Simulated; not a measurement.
# Na7F8, r2SCAN: a self-consistent calculation at fixed positions

Program: an electronic-structure code (development build), plane waves with its own PAW datasets. The cell is a crystal's, with a point defect. It was generated, and needn't be a real material.

## Input

Lengths are in Å, energies in eV and positions fractional. Keys for the starting density, mixing and convergence are left out.

```yaml
crystal:
  lattice:
    - [0.0, 4.67567032, 4.67567032]
    - [4.67567032, 0.0, 4.67567032]
    - [4.67567032, 4.67567032, 0.0]
  atoms:
    - { symbol: Na, position: [0.0, 0.0, 0.5] }
    - { symbol: Na, position: [0.0, 0.5, 0.0] }
    - { symbol: Na, position: [0.0, 0.5, 0.5] }
    - { symbol: Na, position: [0.5, 0.0, 0.0] }
    - { symbol: Na, position: [0.5, 0.0, 0.5] }
    - { symbol: Na, position: [0.5, 0.5, 0.0] }
    - { symbol: Na, position: [0.5, 0.5, 0.5] }
    - { symbol: F, position: [0.25, 0.25, 0.25] }
    - { symbol: F, position: [0.246590695, 0.246590695, 0.753409305], spin: 0.1667 }
    - { symbol: F, position: [0.246590695, 0.753409305, 0.246590695], spin: 0.1667 }
    - { symbol: F, position: [0.246590695, 0.753409305, 0.753409305], spin: 0.1667 }
    - { symbol: F, position: [0.753409305, 0.246590695, 0.246590695], spin: 0.1667 }
    - { symbol: F, position: [0.753409305, 0.246590695, 0.753409305], spin: 0.1667 }
    - { symbol: F, position: [0.753409305, 0.753409305, 0.246590695], spin: 0.1667 }
    - { symbol: F, position: [0.75, 0.75, 0.75] }
kpoints:
  mp_grid: { grid: [4, 4, 4], shift: [0.0, 0.0, 0.0] }
magnetization:
  spin_polarized: true
scf:
  occupations: { method: fermi_dirac, width: 0.027 }
hamiltonian:
  pseudopotentials: { kind: paw }
  xc: r2scan
basis:
  ecutwfc: 500
```

## Result

- Free energy: -16915.0876 eV per cell, -1127.6725 eV per atom (its zero depends on the PAW datasets)
- Energy extrapolated to zero smearing: -16915.0670 eV per cell
- Valence electrons: 119
- k-points at the start of the run: 8
- Spin: collinear
- Total spin moment of the cell: about 1.0 μB

Electrons near each atom are the smooth valence density's integral over a sphere (radii in Å: Na 1.40, F 0.96). The spheres may overlap, only waves up to 11 Å⁻¹ are summed, and the values aren't ionic charges. The spin moments are the program's own, from other spheres that don't overlap.

| Atom | Electrons | Spin moment, μB |
|---|---|---|
| Na 1 | 8.38 | 0.00 |
| Na 2 | 8.38 | 0.00 |
| Na 3 | 8.38 | 0.00 |
| Na 4 | 8.38 | 0.00 |
| Na 5 | 8.38 | 0.00 |
| Na 6 | 8.38 | 0.00 |
| Na 7 | 8.35 | 0.00 |
| F 8 | 6.74 | 0.01 |
| F 9 | 6.67 | 0.16 |
| F 10 | 6.67 | 0.16 |
| F 11 | 6.67 | 0.16 |
| F 12 | 6.67 | 0.16 |
| F 13 | 6.67 | 0.16 |
| F 14 | 6.67 | 0.16 |
| F 15 | 6.74 | 0.01 |

Long-wave Fourier components of the smooth valence density, as its integral over the cell times exp(-iG·r), in electrons:

| h k l | d, Å | Re | Im |
|---|---|---|---|
| 0 0 1 | 5.399 | -6.96 | 0.00 |
| 0 1 0 | 5.399 | -6.96 | 0.00 |
| 1 0 0 | 5.399 | -6.96 | 0.00 |
| 1 1 1 | 5.399 | -6.96 | 0.00 |
| 0 1 1 | 4.676 | -7.71 | 0.00 |
| 1 0 1 | 4.676 | -7.71 | 0.00 |
| 1 1 0 | 4.676 | -7.71 | 0.00 |
| 0 1 -1 | 3.306 | -6.81 | 0.00 |
| 1 0 -1 | 3.306 | -6.81 | 0.00 |
| 1 1 2 | 3.306 | -6.81 | 0.00 |
| 1 2 1 | 3.306 | -6.81 | 0.00 |
| 1 -1 0 | 3.306 | -6.81 | 0.00 |
| 2 1 1 | 3.306 | -6.81 | 0.00 |
| 0 1 2 | 2.820 | -6.71 | 0.00 |

This state isn't known to be the ground state.
